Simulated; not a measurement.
# B3Ir4Er4, PBE: a self-consistent calculation at fixed positions

Program: an electronic-structure code (development build), plane waves with its own PAW datasets. The cell is a crystal's, with a point defect. It was generated, and needn't be a real material.

## Input

Lengths are in Å, energies in eV and positions fractional. Keys for the starting density, mixing and convergence are left out.

```yaml
crystal:
  lattice:
    - [6.28892, -0.002742, 0.010001]
    - [-0.001694, 3.908919, 0.005473]
    - [0.011055, 0.009795, 6.949103]
  atoms:
    - { symbol: B, position: [0.269139, 0.275283, 0.383593] }
    - { symbol: B, position: [0.751098, 0.23144, 0.143093] }
    - { symbol: B, position: [0.762999, 0.712027, 0.632406] }
    - { symbol: Ir, position: [0.152356, 0.246746, 0.091712] }
    - { symbol: Ir, position: [0.35081, 0.750058, 0.598573] }
    - { symbol: Ir, position: [0.675582, 0.264213, 0.414577] }
    - { symbol: Ir, position: [0.860604, 0.725101, 0.90838] }
    - { symbol: Er, position: [0.992143, 0.23313, 0.704038] }
    - { symbol: Er, position: [0.50478, 0.745081, 0.188543] }
    - { symbol: Er, position: [0.503563, 0.252812, 0.79332] }
    - { symbol: Er, position: [0.976247, 0.731784, 0.322261] }
kpoints:
  mp_grid: { grid: [3, 5, 3], shift: [0.0, 0.0, 0.0] }
magnetization:
  spin_polarized: false
scf:
  occupations: { method: fermi_dirac }
  lower_state_search: "off"
hamiltonian:
  pseudopotentials: { kind: paw }
  xc: pbe
basis:
  ecutwfc: 420
```

## Result

- Free energy: -96553.7628 eV per cell, -8777.6148 eV per atom (its zero depends on the PAW datasets)
- Energy extrapolated to zero smearing: -96552.8067 eV per cell
- Valence electrons: 165
- k-points at the start of the run: 23
- Spin: not polarised

Electrons near each atom are the smooth valence density's integral over a sphere (radii in Å: B 1.15, Ir 1.40, Er 1.40). The spheres may overlap, only waves up to 11 Å⁻¹ are summed, and the values aren't ionic charges.

| Atom | Electrons |
|---|---|
| B 1 | 2.65 |
| B 2 | 2.95 |
| B 3 | 2.96 |
| Ir 4 | 16.06 |
| Ir 5 | 16.06 |
| Ir 6 | 16.39 |
| Ir 7 | 16.26 |
| Er 8 | 20.53 |
| Er 9 | 20.32 |
| Er 10 | 20.41 |
| Er 11 | 20.40 |

Long-wave Fourier components of the smooth valence density, as its integral over the cell times exp(-iG·r), in electrons:

| h k l | d, Å | Re | Im |
|---|---|---|---|
| 0 0 1 | 6.949 | -3.58 | 1.15 |
| 1 0 0 | 6.289 | 2.34 | 8.00 |
| 1 0 1 | 4.670 | 2.02 | -1.86 |
| 1 0 -1 | 4.655 | -0.30 | -1.54 |
| 0 1 0 | 3.909 | -4.29 | -1.95 |
| 0 0 2 | 3.474 | -30.4 | -1.43 |
| 0 1 1 | 3.411 | 31.1 | 1.28 |
| 0 1 -1 | 3.403 | -30.6 | -3.83 |
| 1 -1 0 | 3.321 | 1.91 | -1.73 |
| 1 1 0 | 3.319 | -1.71 | -3.29 |
| 2 0 0 | 3.144 | 40.0 | 6.87 |
| 1 0 2 | 3.045 | -24.8 | 6.32 |
| 1 0 -2 | 3.037 | 30.2 | -9.85 |
| 1 1 1 | 2.999 | -25.8 | 1.97 |

This state isn't known to be the ground state.
